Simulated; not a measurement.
# Al2Mn4Yb4, r2SCAN: a self-consistent calculation at fixed positions

Program: an electronic-structure code (development build), plane waves with its own PAW datasets. The cell is a known structure type with other elements put in, at an estimated volume. It was generated, and needn't be a real material.

## Input

Lengths are in Å, energies in eV and positions fractional. Keys for the starting density, mixing and convergence are left out.

```yaml
crystal:
  lattice:
    - [6.594277, 0.0, 0.0]
    - [0.0, 6.594277, 0.0]
    - [0.0, 0.0, 4.119352]
  atoms:
    - { symbol: Al, position: [0.0, 0.0, 0.0] }
    - { symbol: Al, position: [0.5, 0.5, 0.0] }
    - { symbol: Mn, position: [0.376, 0.876, 0.0] }
    - { symbol: Mn, position: [0.124, 0.376, 0.0] }
    - { symbol: Mn, position: [0.624, 0.124, 0.0] }
    - { symbol: Mn, position: [0.876, 0.624, 0.0] }
    - { symbol: Yb, position: [0.17689, 0.67689, 0.5] }
    - { symbol: Yb, position: [0.32311, 0.17689, 0.5] }
    - { symbol: Yb, position: [0.82311, 0.32311, 0.5] }
    - { symbol: Yb, position: [0.67689, 0.82311, 0.5] }
kpoints:
  mp_grid: { grid: [3, 3, 5], shift: [0.5, 0.5, 0.5] }
magnetization:
  spin_polarized: false
scf:
  occupations: { method: fermi_dirac }
  lower_state_search: standard
hamiltonian:
  pseudopotentials: { kind: paw }
  xc: r2scan
basis:
  ecutwfc: 500
```

## Result

- Free energy: -71916.3595 eV per cell, -7191.6359 eV per atom (its zero depends on the PAW datasets)
- Energy extrapolated to zero smearing: -71916.0070 eV per cell
- Valence electrons: 162
- k-points at the start of the run: 9
- Spin: not polarised

Electrons near each atom are the smooth valence density's integral over a sphere (radii in Å: Al 1.40, Mn 1.40, Yb 1.40). The spheres may overlap, only waves up to 11 Å⁻¹ are summed, and the values aren't ionic charges.

| Atom | Electrons |
|---|---|
| Al 1 | 2.25 |
| Al 2 | 2.25 |
| Mn 3 | 14.71 |
| Mn 4 | 14.71 |
| Mn 5 | 14.71 |
| Mn 6 | 14.71 |
| Yb 7 | 22.23 |
| Yb 8 | 22.23 |
| Yb 9 | 22.23 |
| Yb 10 | 22.23 |

Long-wave Fourier components of the smooth valence density, as its integral over the cell times exp(-iG·r), in electrons:

| h k l | d, Å | Re | Im |
|---|---|---|---|
| 1 1 0 | 4.663 | -38.6 | 0.00 |
| 1 -1 0 | 4.663 | -38.6 | 0.00 |
| 0 0 1 | 4.119 | -25.1 | 0.00 |
| 0 2 0 | 3.297 | -39.9 | 0.00 |
| 2 0 0 | 3.297 | -39.9 | 0.00 |
| 1 1 1 | 3.087 | -7.12 | 0.00 |
| 1 1 -1 | 3.087 | -7.12 | 0.00 |
| 1 -1 1 | 3.087 | -7.12 | 0.00 |
| 1 -1 -1 | 3.087 | -7.12 | 0.00 |
| 1 2 0 | 2.949 | -17.3 | 0.00 |
| 1 -2 0 | 2.949 | 17.3 | 0.00 |
| 2 1 0 | 2.949 | 17.3 | 0.00 |
| 2 -1 0 | 2.949 | -17.3 | 0.00 |
| 0 2 1 | 2.574 | 37.0 | 0.00 |

This state isn't known to be the ground state.
